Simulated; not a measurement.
# CBH5, PBEsol: a self-consistent calculation at fixed positions

Program: an electronic-structure code (development build), plane waves with its own PAW datasets. The system is an isolated atom, molecule or cluster in a periodic box.

## Input

Lengths are in Å, energies in eV and positions fractional. Keys for the starting density, mixing and convergence are left out.

```yaml
crystal:
  lattice:
    - [9.093404, 0.0, 0.0]
    - [0.0, 8.902932, 0.0]
    - [0.0, 0.0, 10.03138]
  atoms:
    - { symbol: C, position: [0.453668155, 0.494582134, 0.411578097] }
    - { symbol: B, position: [0.509094964, 0.541253998, 0.560454758] }
    - { symbol: H, position: [0.391871476, 0.586637822, 0.369993527] }
    - { symbol: H, position: [0.547337978, 0.472610275, 0.349656153] }
    - { symbol: H, position: [0.385722881, 0.393975136, 0.420793781] }
    - { symbol: H, position: [0.437218205, 0.512053346, 0.650343847] }
    - { symbol: H, position: [0.614277119, 0.606024864, 0.573751565] }
kpoints:
  mp_grid: { grid: [1, 1, 1], shift: [0.0, 0.0, 0.0] }
magnetization:
  spin_polarized: false
scf:
  occupations: { method: fixed }
  lower_state_search: "off"
hamiltonian:
  pseudopotentials: { kind: paw }
  xc: pbesol
basis:
  ecutwfc: 420
```

## Result

- Free energy: -477.1356 eV per cell, -68.1622 eV per atom (its zero depends on the PAW datasets)
- Valence electrons: 12
- k-points at the start of the run: 1
- Spin: not polarised

Electrons near each atom are the smooth valence density's integral over a sphere (radii in Å: C 1.06, B 1.15, H 0.66). The spheres may overlap, only waves up to 11 Å⁻¹ are summed, and the values aren't ionic charges.

| Atom | Electrons |
|---|---|
| C 1 | 4.57 |
| B 2 | 3.32 |
| H 3 | 0.86 |
| H 4 | 0.88 |
| H 5 | 0.86 |
| H 6 | 0.83 |
| H 7 | 0.85 |

Long-wave Fourier components of the smooth valence density, as its integral over the cell times exp(-iG·r), in electrons:

| h k l | d, Å | Re | Im |
|---|---|---|---|
| 0 0 1 | 10.031 | -9.29 | -1.67 |
| 1 0 0 | 9.093 | -10.3 | -1.60 |
| 0 1 0 | 8.903 | -10.6 | 0.99 |
| 1 0 1 | 6.737 | 6.93 | 2.57 |
| 1 0 -1 | 6.737 | 9.06 | -0.27 |
| 0 1 1 | 6.659 | 7.52 | 0.73 |
| 0 1 -1 | 6.659 | 8.93 | -2.34 |
| 1 1 0 | 6.362 | 8.71 | 0.67 |
| 1 -1 0 | 6.362 | 9.75 | 2.30 |
| 1 1 1 | 5.372 | -5.18 | -1.94 |
| 1 1 -1 | 5.372 | -8.06 | 1.11 |
| 1 -1 1 | 5.372 | -7.38 | -2.85 |
| 1 -1 -1 | 5.372 | -7.90 | -0.64 |
| 0 0 2 | 5.016 | 3.43 | 2.29 |

This state isn't known to be the ground state.
